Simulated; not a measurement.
# C2OH6, r2SCAN: a self-consistent calculation at fixed positions

Program: an electronic-structure code (development build), plane waves with its own PAW datasets. The system is an isolated atom, molecule or cluster in a periodic box.

## Input

Lengths are in Å, energies in eV and positions fractional. Keys for the starting density, mixing and convergence are left out.

```yaml
crystal:
  lattice:
    - [12.261867, 0.0, 0.0]
    - [0.0, 12.058574, 0.0]
    - [0.0, 0.0, 12.269536]
  atoms:
    - { symbol: C, position: [0.565097637, 0.558946037, 0.425738344] }
    - { symbol: O, position: [0.46092318, 0.551684415, 0.489232001] }
    - { symbol: C, position: [0.45735433, 0.462455482, 0.56033223] }
    - { symbol: H, position: [0.582675569, 0.616903187, 0.376509859] }
    - { symbol: H, position: [0.570835681, 0.473705948, 0.401418108] }
    - { symbol: H, position: [0.623254675, 0.556804145, 0.486208319] }
    - { symbol: H, position: [0.376745325, 0.473761873, 0.595902176] }
    - { symbol: H, position: [0.460160015, 0.383096813, 0.520798224] }
    - { symbol: H, position: [0.513601623, 0.472281508, 0.623490141] }
kpoints:
  mp_grid: { grid: [1, 1, 1], shift: [0.0, 0.0, 0.0] }
magnetization:
  spin_polarized: false
scf:
  occupations: { method: fixed }
  lower_state_search: "off"
hamiltonian:
  pseudopotentials: { kind: paw }
  xc: r2scan
basis:
  ecutwfc: 500
```

## Result

- Free energy: -1166.3273 eV per cell, -129.5919 eV per atom (its zero depends on the PAW datasets)
- Valence electrons: 20
- k-points at the start of the run: 1
- Spin: not polarised

Electrons near each atom are the smooth valence density's integral over a sphere (radii in Å: C 1.06, O 0.95, H 0.66). The spheres may overlap, only waves up to 11 Å⁻¹ are summed, and the values aren't ionic charges.

| Atom | Electrons |
|---|---|
| C 1 | 4.83 |
| O 2 | 5.95 |
| C 3 | 4.93 |
| H 4 | 1.07 |
| H 5 | 0.91 |
| H 6 | 0.98 |
| H 7 | 0.89 |
| H 8 | 0.91 |
| H 9 | 0.95 |

Long-wave Fourier components of the smooth valence density, as its integral over the cell times exp(-iG·r), in electrons:

| h k l | d, Å | Re | Im |
|---|---|---|---|
| 0 0 1 | 12.270 | -17.9 | -0.68 |
| 1 0 0 | 12.262 | -18.0 | -0.29 |
| 0 1 0 | 12.059 | -18.2 | 2.29 |
| 1 0 1 | 8.673 | 18.0 | 1.03 |
| 1 0 -1 | 8.673 | 14.3 | -0.07 |
| 0 1 1 | 8.600 | 17.9 | -1.64 |
| 0 1 -1 | 8.600 | 14.6 | -2.56 |
| 1 1 0 | 8.598 | 15.4 | -1.64 |
| 1 -1 0 | 8.598 | 17.4 | 2.37 |
| 1 1 1 | 7.041 | -17.1 | 1.19 |
| 1 1 -1 | 7.041 | -10.7 | 1.47 |
| 1 -1 1 | 7.041 | -15.6 | -2.94 |
| 1 -1 -1 | 7.041 | -15.3 | -1.76 |
| 0 0 2 | 6.135 | 12.6 | 1.10 |

This state isn't known to be the ground state.
